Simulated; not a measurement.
# Ce2S2Ge2Co2, PBE: a self-consistent calculation at fixed positions

Program: an electronic-structure code (development build), plane waves with its own PAW datasets. The cell is a known structure type with other elements put in, then strained and with its atoms displaced. It was generated, and needn't be a real material.

## Input

Lengths are in Å, energies in eV and positions fractional. Keys for the starting density, mixing and convergence are left out.

```yaml
crystal:
  lattice:
    - [4.384064, 0.103164, 0.048324]
    - [0.103164, 4.387639, -0.010429]
    - [0.092521, -0.019967, 8.339773]
  atoms:
    - { symbol: Ce, position: [0.245761, 0.208225, 0.671505], spin: 1.0 }
    - { symbol: Ce, position: [0.711562, 0.734507, 0.318887], spin: -1.0 }
    - { symbol: S, position: [0.200591, 0.753318, 0.504594], spin: 0.0 }
    - { symbol: S, position: [0.722296, 0.220003, 0.48728], spin: 0.0 }
    - { symbol: Ge, position: [0.246194, 0.216171, 0.181331], spin: 0.0 }
    - { symbol: Ge, position: [0.753954, 0.763876, 0.83264], spin: 0.0 }
    - { symbol: Co, position: [0.786426, 0.256955, 0.014291], spin: 3.0 }
    - { symbol: Co, position: [0.242105, 0.73178, 0.010866], spin: -3.0 }
kpoints:
  mp_grid: { grid: [4, 4, 2], shift: [0.0, 0.5, 0.0] }
magnetization:
  spin_polarized: true
scf:
  occupations: { method: fermi_dirac, width: 0.0477 }
hamiltonian:
  pseudopotentials: { kind: paw }
  xc: pbe
basis:
  ecutwfc: 420
```

## Result

- Free energy: -33802.6787 eV per cell, -4225.3348 eV per atom (its zero depends on the PAW datasets)
- Energy extrapolated to zero smearing: -33802.6401 eV per cell
- Valence electrons: 98
- k-points at the start of the run: 16
- Spin: collinear
- Total spin moment of the cell: about -0.8 μB

Electrons near each atom are the smooth valence density's integral over a sphere (radii in Å: Ce 1.40, S 1.32, Ge 1.40, Co 1.39). The spheres may overlap, only waves up to 11 Å⁻¹ are summed, and the values aren't ionic charges. The spin moments are the program's own, from other spheres that don't overlap.

| Atom | Electrons | Spin moment, μB |
|---|---|---|
| Ce 1 | 9.49 | -0.32 |
| Ce 2 | 9.45 | -0.30 |
| S 3 | 5.62 | 0.01 |
| S 4 | 5.61 | 0.01 |
| Ge 5 | 12.91 | 0.00 |
| Ge 6 | 12.83 | 0.00 |
| Co 7 | 16.31 | 1.19 |
| Co 8 | 16.30 | -1.23 |

Long-wave Fourier components of the smooth valence density, as its integral over the cell times exp(-iG·r), in electrons:

| h k l | d, Å | Re | Im |
|---|---|---|---|
| 0 0 1 | 8.338 | 24.4 | -3.66 |
| 0 1 0 | 4.384 | 3.23 | 0.44 |
| 1 0 0 | 4.380 | 3.55 | -0.44 |
| 0 0 2 | 4.169 | 14.8 | -3.51 |
| 1 0 1 | 3.913 | -3.04 | 2.16 |
| 0 1 -1 | 3.889 | 6.43 | 0.14 |
| 0 1 1 | 3.872 | -10.6 | 1.98 |
| 1 0 -1 | 3.842 | 11.6 | -0.52 |
| 1 1 0 | 3.174 | 1.69 | -3.84 |
| 1 0 2 | 3.054 | -19.1 | -0.99 |
| 0 1 -2 | 3.030 | 19.2 | 2.64 |
| 1 -1 0 | 3.028 | -2.07 | 0.65 |
| 0 1 2 | 3.013 | -26.2 | -0.99 |
| 1 0 -2 | 2.987 | 27.0 | 2.28 |

This state isn't known to be the ground state. An open f shell has many self-consistent states, and a run often ends in a higher one.
